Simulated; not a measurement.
# Cs2Pr2Zn2S6, PBE: a self-consistent calculation at fixed positions

Program: an electronic-structure code (development build), plane waves with its own PAW datasets. The cell is a known structure type with other elements put in, then strained and with its atoms displaced. It was generated, and needn't be a real material.

## Input

Lengths are in Å, energies in eV and positions fractional. Keys for the starting density, mixing and convergence are left out.

```yaml
crystal:
  lattice:
    - [4.350574, -0.023848, -0.093722]
    - [2.2195, -7.954877, -0.108375]
    - [0.249031, -0.088163, -11.007941]
  atoms:
    - { symbol: Cs, position: [0.756007, 0.507504, 0.745488] }
    - { symbol: Cs, position: [0.264201, 0.499438, 0.245804] }
    - { symbol: Pr, position: [0.980348, 0.008942, 0.005289] }
    - { symbol: Pr, position: [0.001786, 0.003078, 0.510089] }
    - { symbol: Zn, position: [0.498201, 0.07636, 0.73796] }
    - { symbol: Zn, position: [0.566774, 0.911641, 0.25266] }
    - { symbol: S, position: [0.345088, 0.240617, 0.93308] }
    - { symbol: S, position: [0.627544, 0.741943, 0.429552] }
    - { symbol: S, position: [0.610933, 0.758179, 0.062766] }
    - { symbol: S, position: [0.358513, 0.259253, 0.564754] }
    - { symbol: S, position: [0.054263, 0.889842, 0.747181] }
    - { symbol: S, position: [0.913374, 0.109043, 0.259511] }
kpoints:
  mp_grid: { grid: [4, 3, 2], shift: [0.5, 0.0, 0.5] }
magnetization:
  spin_polarized: false
scf:
  occupations: { method: fermi_dirac }
  lower_state_search: "off"
hamiltonian:
  pseudopotentials: { kind: paw }
  xc: pbe
basis:
  ecutwfc: 420
```

## Result

- Free energy: -37276.5754 eV per cell, -3106.3813 eV per atom (its zero depends on the PAW datasets)
- Energy extrapolated to zero smearing: -37276.0361 eV per cell
- Valence electrons: 104
- k-points at the start of the run: 12
- Spin: not polarised

Electrons near each atom are the smooth valence density's integral over a sphere (radii in Å: Cs 1.40, Pr 1.40, Zn 1.40, S 1.32). The spheres may overlap, only waves up to 11 Å⁻¹ are summed, and the values aren't ionic charges.

| Atom | Electrons |
|---|---|
| Cs 1 | 6.68 |
| Cs 2 | 6.68 |
| Pr 3 | 10.29 |
| Pr 4 | 10.32 |
| Zn 5 | 11.13 |
| Zn 6 | 11.16 |
| S 7 | 5.25 |
| S 8 | 5.25 |
| S 9 | 5.25 |
| S 10 | 5.24 |
| S 11 | 5.29 |
| S 12 | 5.27 |

Long-wave Fourier components of the smooth valence density, as its integral over the cell times exp(-iG·r), in electrons:

| h k l | d, Å | Re | Im |
|---|---|---|---|
| 0 0 1 | 10.999 | -1.43 | 0.26 |
| 0 1 0 | 7.942 | 35.2 | 0.26 |
| 0 1 1 | 6.486 | 12.1 | 0.83 |
| 0 1 -1 | 6.392 | -12.4 | -0.55 |
| 0 0 2 | 5.500 | -10.6 | -2.96 |
| 0 1 2 | 4.554 | 3.18 | -3.46 |
| 0 1 -2 | 4.489 | 4.37 | 0.17 |
| 1 1 0 | 4.204 | -6.53 | 3.09 |
| 1 0 0 | 4.182 | -6.43 | 4.53 |
| 1 1 1 | 3.990 | -2.27 | -0.10 |
| 0 2 0 | 3.971 | 20.3 | -0.85 |
| 1 0 1 | 3.959 | 3.18 | 1.05 |
| 1 1 -1 | 3.867 | 2.39 | 0.19 |
| 1 0 -1 | 3.860 | -2.25 | -0.58 |

This state isn't known to be the ground state.
